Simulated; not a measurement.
# USb, PBE +U: a self-consistent calculation at fixed positions

Program: an electronic-structure code (development build), plane waves with its own PAW datasets. The cell is a known structure type with other elements put in, at an estimated volume. It was generated, and needn't be a real material.

## Input

Lengths are in Å, energies in eV and positions fractional. Keys for the starting density, mixing and convergence are left out.

```yaml
crystal:
  lattice:
    - [0.0, 3.15036225, 3.15036225]
    - [3.15036225, 0.0, 3.15036225]
    - [3.15036225, 3.15036225, 0.0]
  atoms:
    - { symbol: U, position: [0.0, 0.0, 0.0], spin: 3.0 }
    - { symbol: Sb, position: [0.5, 0.5, 0.5] }
kpoints:
  mp_grid: { grid: [5, 5, 5], shift: [0.0, 0.0, 0.0] }
magnetization:
  spin_polarized: true
scf:
  occupations: { method: fermi_dirac }
hamiltonian:
  pseudopotentials: { kind: paw }
  xc: pbe
  hubbard:
    projectors: all-electron-ortho-atomic
    sites: [{ species: U, l: f, u_eff: 3.02 }]
basis:
  ecutwfc: 420
```

## Result

- Free energy: -20574.6114 eV per cell, -10287.3057 eV per atom (its zero depends on the PAW datasets)
- Energy extrapolated to zero smearing: -20574.6071 eV per cell
- Valence electrons: 29
- k-points at the start of the run: 63 (the crystal's symmetry wasn't imposed)
- Spin: collinear
- Total spin moment of the cell: about 2.9 μB

Electrons near each atom are the smooth valence density's integral over a sphere (radii in Å: U 1.40, Sb 1.40). The spheres may overlap, only waves up to 11 Å⁻¹ are summed, and the values aren't ionic charges. The spin moments are the program's own, from other spheres that don't overlap.

| Atom | Electrons | Spin moment, μB |
|---|---|---|
| U 1 | 10.89 | 2.71 |
| Sb 2 | 13.35 | -0.09 |

Eigenvalues of the Hubbard occupation matrices (spin up; spin down):

- U 1 5f: 0.01 0.02 0.02 0.02 0.95 0.95 0.95; 0.00 0.01 0.01 0.01 0.02 0.02 0.02

Long-wave Fourier components of the smooth valence density, as the integral over the cell of the density times exp(-iG·r), in electrons:

| h k l | d, Å | Re | Im |
|---|---|---|---|
| 0 0 1 | 3.638 | -3.11 | 0.00 |
| 0 1 0 | 3.638 | -3.11 | 0.00 |
| 1 0 0 | 3.638 | -3.11 | 0.00 |
| 1 1 1 | 3.638 | -3.11 | 0.00 |
| 0 1 1 | 3.150 | 15.2 | 0.00 |
| 1 0 1 | 3.150 | 15.2 | 0.00 |
| 1 1 0 | 3.150 | 15.2 | 0.00 |
| 0 1 -1 | 2.228 | 9.62 | 0.00 |
| 1 0 -1 | 2.228 | 9.62 | 0.00 |
| 1 1 2 | 2.228 | 9.62 | 0.00 |
| 1 2 1 | 2.228 | 9.62 | 0.00 |
| 1 -1 0 | 2.228 | 9.62 | 0.00 |
| 2 1 1 | 2.228 | 9.62 | 0.00 |
| 0 1 2 | 1.900 | -3.57 | 0.00 |

This state isn't known to be the ground state. An open f shell has many self-consistent states, and a run often ends in a higher one.
